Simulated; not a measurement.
# SnTmPd2, PBE +U: a self-consistent calculation at fixed positions

Program: an electronic-structure code (development build), plane waves with its own PAW datasets. The cell is strained, with displaced atoms. It was generated, and needn't be a real material.

## Input

Lengths are in Å, energies in eV and positions fractional. Keys for the starting density, mixing and convergence are left out.

```yaml
crystal:
  lattice:
    - [0.034942, 3.428432, 3.434752]
    - [3.443117, 0.005296, 3.464398]
    - [3.4661, 3.481062, -0.017688]
  atoms:
    - { symbol: Sn, position: [0.017096, 0.983866, 0.0263] }
    - { symbol: Tm, position: [0.513265, 0.468896, 0.494077], spin: 2.0 }
    - { symbol: Pd, position: [0.214478, 0.240191, 0.276385], spin: 1.0 }
    - { symbol: Pd, position: [0.74042, 0.76753, 0.757407], spin: 1.0 }
kpoints:
  mp_grid: { grid: [5, 5, 5], shift: [0.0, 0.0, 0.5] }
magnetization:
  spin_polarized: true
scf:
  occupations: { method: fermi_dirac, width: 0.012 }
hamiltonian:
  pseudopotentials: { kind: paw }
  xc: pbe
  hubbard:
    projectors: all-electron-ortho-atomic
    sites:
      - { species: Pd, l: d, u_eff: 3.38 }
      - { species: Tm, l: f, u_eff: 3.13 }
basis:
  ecutwfc: 420
```

## Result

- Free energy: -32882.0431 eV per cell, -8220.5108 eV per atom (its zero depends on the PAW datasets)
- Energy extrapolated to zero smearing: -32882.0404 eV per cell
- Valence electrons: 73
- k-points at the start of the run: 63
- Spin: collinear
- Total spin moment of the cell: about 1.5 μB

Electrons near each atom are the smooth valence density's integral over a sphere (radii in Å: Sn 1.40, Tm 1.40, Pd 1.40). The spheres may overlap, only waves up to 11 Å⁻¹ are summed, and the values aren't ionic charges. The spin moments are the program's own, from other spheres that don't overlap.

| Atom | Electrons | Spin moment, μB |
|---|---|---|
| Sn 1 | 12.19 | 0.00 |
| Tm 2 | 20.85 | 1.45 |
| Pd 3 | 17.33 | 0.00 |
| Pd 4 | 17.32 | 0.00 |

Long-wave Fourier components of the smooth valence density, as its integral over the cell times exp(-iG·r), in electrons:

| h k l | d, Å | Re | Im |
|---|---|---|---|
| 0 0 1 | 4.019 | -9.85 | -2.15 |
| 1 1 1 | 3.991 | -11.0 | -4.42 |
| 0 1 0 | 3.983 | -5.34 | -2.56 |
| 1 0 0 | 3.938 | -5.77 | 0.77 |
| 1 1 0 | 3.458 | 0.54 | -1.16 |
| 1 0 1 | 3.451 | -0.23 | -4.17 |
| 0 1 1 | 3.437 | -0.14 | 6.70 |
| 0 1 -1 | 2.460 | 39.2 | 5.50 |
| 1 1 2 | 2.456 | 39.2 | -1.46 |
| 1 2 1 | 2.442 | 38.5 | 3.94 |
| 1 0 -1 | 2.433 | 38.6 | 3.41 |
| 2 1 1 | 2.426 | 38.5 | 1.98 |
| 1 -1 0 | 2.415 | 38.3 | -1.94 |
| 1 0 2 | 2.098 | -6.56 | -2.28 |

This state isn't known to be the ground state. An open f shell has many self-consistent states, and a run often ends in a higher one.
